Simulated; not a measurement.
# Ge6Lu6Ir4, r2SCAN: a self-consistent calculation at fixed positions

Program: an electronic-structure code (development build), plane waves with its own PAW datasets. The cell is a slab in vacuum. It was generated, and needn't be a real material.

## Input

Lengths are in Å, energies in eV and positions fractional. Keys for the starting density, mixing and convergence are left out.

```yaml
crystal:
  lattice:
    - [4.265691, 0.0, 0.0]
    - [0.522427, -13.647586, 0.0]
    - [0.0, 0.0, 21.83831965]
  atoms:
    - { symbol: Ge, position: [0.903291, 0.760101, 0.41604626] }
    - { symbol: Ge, position: [0.381678, 0.252907, 0.49936448] }
    - { symbol: Lu, position: [0.873171, 0.898997, 0.60593093] }
    - { symbol: Lu, position: [0.895503, 0.383908, 0.53247277] }
    - { symbol: Lu, position: [0.876792, 0.111063, 0.53282758] }
    - { symbol: Lu, position: [0.889914, 0.60887, 0.61077591] }
    - { symbol: Ir, position: [0.892441, 0.897258, 0.47801983] }
    - { symbol: Ir, position: [0.362832, 0.396808, 0.43537371] }
    - { symbol: Ir, position: [0.40344, 0.092465, 0.43559164] }
    - { symbol: Ir, position: [0.889743, 0.599766, 0.47665244] }
    - { symbol: Ge, position: [0.374385, 0.967153, 0.52006131] }
    - { symbol: Ge, position: [0.895277, 0.471098, 0.39087385] }
    - { symbol: Ge, position: [0.892179, 0.039691, 0.38922409] }
    - { symbol: Ge, position: [0.387071, 0.556741, 0.51753849] }
    - { symbol: Lu, position: [0.378473, 0.762376, 0.49813131] }
    - { symbol: Lu, position: [0.908334, 0.258193, 0.4120803] }
kpoints:
  mp_grid: { grid: [4, 2, 1], shift: [0.0, 0.5, 0.0] }
magnetization:
  spin_polarized: false
scf:
  occupations: { method: fermi_dirac }
  lower_state_search: "off"
hamiltonian:
  pseudopotentials: { kind: paw }
  xc: r2scan
efield:
  axis: 3
  dipole_correction: true
  amplitude: 0.061
basis:
  ecutwfc: 500
```

## Result

- Free energy: -162075.5529 eV per cell, -10129.7221 eV per atom (its zero depends on the PAW datasets)
- Energy extrapolated to zero smearing: -162075.3554 eV per cell
- Valence electrons: 302
- k-points at the start of the run: 4
- Spin: not polarised

Electrons near each atom are the smooth valence density's integral over a sphere (radii in Å: Ge 1.40, Lu 1.40, Ir 1.40). The spheres may overlap, only waves up to 11 Å⁻¹ are summed, and the values aren't ionic charges.

| Atom | Electrons |
|---|---|
| Ge 1 | 13.12 |
| Ge 2 | 13.36 |
| Lu 3 | 22.75 |
| Lu 4 | 22.84 |
| Lu 5 | 22.85 |
| Lu 6 | 22.67 |
| Ir 7 | 16.24 |
| Ir 8 | 16.11 |
| Ir 9 | 16.10 |
| Ir 10 | 16.16 |
| Ge 11 | 13.33 |
| Ge 12 | 12.97 |
| Ge 13 | 12.98 |
| Ge 14 | 13.32 |
| Lu 15 | 22.95 |
| Lu 16 | 22.90 |

Long-wave Fourier components of the smooth valence density, as its integral over the cell times exp(-iG·r), in electrons:

| h k l | d, Å | Re | Im |
|---|---|---|---|
| 0 0 1 | 21.838 | -272 | -11.7 |
| 0 1 0 | 13.648 | 3.34 | 0.21 |
| 0 1 1 | 11.573 | -30.4 | 1.90 |
| 0 1 -1 | 11.573 | 23.5 | 0.83 |
| 0 0 2 | 10.919 | 194 | 20.8 |
| 0 1 2 | 8.526 | 43.8 | -6.06 |
| 0 1 -2 | 8.526 | -36.5 | -2.98 |
| 0 0 3 | 7.279 | -102 | -24.8 |
| 0 2 0 | 6.824 | 10.9 | 3.67 |
| 0 2 1 | 6.513 | -4.56 | 5.25 |
| 0 2 -1 | 6.513 | -9.22 | -13.2 |
| 0 1 3 | 6.423 | -36.2 | 8.59 |
| 0 1 -3 | 6.423 | 29.5 | 2.73 |
| 0 2 2 | 5.787 | -6.31 | -13.0 |

This state isn't known to be the ground state.
